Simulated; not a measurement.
# MgF5Al, r2SCAN: a self-consistent calculation at fixed positions

Program: an electronic-structure code (development build), plane waves with its own PAW datasets. The cell is a crystal's, with a point defect. It was generated, and needn't be a real material.

## Input

Lengths are in Å, energies in eV and positions fractional. Keys for the starting density, mixing and convergence are left out.

```yaml
crystal:
  lattice:
    - [-0.049631, -0.012644, 3.44227]
    - [3.519796, -2.971352, 1.681155]
    - [3.487601, 2.874224, -1.782966]
  atoms:
    - { symbol: Mg, position: [0.927424, 0.024766, 0.976178] }
    - { symbol: F, position: [0.028864, 0.514465, 0.480605] }
    - { symbol: F, position: [0.045856, 0.736547, 0.773366] }
    - { symbol: F, position: [0.035819, 0.24588, 0.26374] }
    - { symbol: F, position: [0.542136, 0.477333, 0.527781] }
    - { symbol: Al, position: [0.653002, 0.766694, 0.222963] }
    - { symbol: F, position: [0.250106, 0.218526, 0.768407] }
kpoints:
  mp_grid: { grid: [6, 4, 4], shift: [0.5, 0.5, 0.5] }
magnetization:
  spin_polarized: false
scf:
  occupations: { method: fermi_dirac }
  lower_state_search: "off"
hamiltonian:
  pseudopotentials: { kind: paw }
  xc: r2scan
basis:
  ecutwfc: 500
```

## Result

- Free energy: -6505.0643 eV per cell, -929.2949 eV per atom (its zero depends on the PAW datasets)
- Energy extrapolated to zero smearing: -6505.0197 eV per cell
- Valence electrons: 48
- k-points at the start of the run: 48
- Spin: not polarised

Electrons near each atom are the smooth valence density's integral over a sphere (radii in Å: Mg 1.40, F 0.96, Al 1.40). The spheres may overlap, only waves up to 11 Å⁻¹ are summed, and the values aren't ionic charges.

| Atom | Electrons |
|---|---|
| Mg 1 | 10.60 |
| F 2 | 6.97 |
| F 3 | 6.77 |
| F 4 | 6.79 |
| F 5 | 6.67 |
| Al 6 | 3.54 |
| F 7 | 6.75 |

Long-wave Fourier components of the smooth valence density, as its integral over the cell times exp(-iG·r), in electrons:

| h k l | d, Å | Re | Im |
|---|---|---|---|
| 0 1 0 | 4.544 | -3.18 | -6.63 |
| 0 0 1 | 4.420 | -2.80 | 6.59 |
| 0 1 1 | 3.502 | 13.9 | 1.16 |
| 1 0 -1 | 3.125 | 1.17 | 2.45 |
| 1 1 0 | 3.053 | 1.27 | 1.59 |
| 1 1 -1 | 2.974 | 15.7 | 2.70 |
| 1 0 0 | 2.953 | 16.7 | -4.42 |
| 0 1 -1 | 2.916 | 22.3 | -1.40 |
| 1 -1 -1 | 2.302 | -3.82 | 0.23 |
| 1 0 -2 | 2.279 | -4.39 | 3.29 |
| 0 2 0 | 2.272 | 1.39 | -4.33 |
| 1 2 0 | 2.255 | -4.84 | 4.60 |
| 1 1 1 | 2.215 | -2.43 | 1.77 |
| 0 0 2 | 2.210 | 1.26 | 4.57 |

This state isn't known to be the ground state.
